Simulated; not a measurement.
# S4GaSnCd, PBE: a self-consistent calculation at fixed positions

Program: an electronic-structure code (development build), plane waves with its own PAW datasets. The cell is a known structure type with other elements put in, then strained and with its atoms displaced. It was generated, and needn't be a real material.

## Input

Lengths are in Å, energies in eV and positions fractional. Keys for the starting density, mixing and convergence are left out.

```yaml
crystal:
  lattice:
    - [3.799936, -0.012605, -0.003413]
    - [-1.910884, 3.264395, 0.037392]
    - [-0.011094, 0.133934, 12.341951]
  atoms:
    - { symbol: S, position: [0.040313, 0.093724, 0.30694] }
    - { symbol: S, position: [0.342465, 0.659736, 0.10722] }
    - { symbol: Ga, position: [0.31844, 0.689963, 0.271883] }
    - { symbol: Sn, position: [0.31649, 0.690817, 0.774502] }
    - { symbol: Cd, position: [0.970665, 0.919709, 0.538285] }
    - { symbol: S, position: [0.727048, 0.387417, 0.905313] }
    - { symbol: S, position: [0.290084, 0.713042, 0.60147] }
kpoints:
  mp_grid: { grid: [6, 6, 2], shift: [0.0, 0.5, 0.0] }
magnetization:
  spin_polarized: false
scf:
  occupations: { method: fermi_dirac }
  lower_state_search: "off"
hamiltonian:
  pseudopotentials: { kind: paw }
  xc: pbe
basis:
  ecutwfc: 420
```

## Result

- Free energy: -21664.6991 eV per cell, -3094.9570 eV per atom (its zero depends on the PAW datasets)
- Energy extrapolated to zero smearing: -21664.6275 eV per cell
- Valence electrons: 71
- k-points at the start of the run: 36
- Spin: not polarised

Electrons near each atom are the smooth valence density's integral over a sphere (radii in Å: S 1.32, Ga 1.40, Sn 1.40, Cd 1.40). The spheres may overlap, only waves up to 11 Å⁻¹ are summed, and the values aren't ionic charges.

| Atom | Electrons |
|---|---|
| S 1 | 5.64 |
| S 2 | 5.29 |
| Ga 3 | 12.94 |
| Sn 4 | 12.46 |
| Cd 5 | 19.37 |
| S 6 | 5.09 |
| S 7 | 6.41 |

Long-wave Fourier components of the smooth valence density, as its integral over the cell times exp(-iG·r), in electrons:

| h k l | d, Å | Re | Im |
|---|---|---|---|
| 0 0 1 | 12.340 | -15.8 | 3.02 |
| 0 0 2 | 6.170 | -6.00 | -3.34 |
| 0 0 3 | 4.113 | -10.2 | 16.5 |
| 1 -1 0 | 3.292 | -1.85 | 11.3 |
| 1 0 0 | 3.273 | 6.56 | -17.2 |
| 0 1 0 | 3.257 | 3.75 | 25.5 |
| 1 -1 -1 | 3.191 | -18.8 | 3.55 |
| 1 0 1 | 3.171 | -18.7 | 1.90 |
| 1 -1 1 | 3.171 | -9.04 | 2.31 |
| 0 1 1 | 3.167 | -16.6 | -7.47 |
| 1 0 -1 | 3.156 | -11.7 | -0.84 |
| 0 1 -1 | 3.133 | -13.4 | -8.16 |
| 0 0 4 | 3.085 | 15.8 | -24.3 |
| 1 -1 -2 | 2.920 | 19.9 | -10.3 |

This state isn't known to be the ground state.
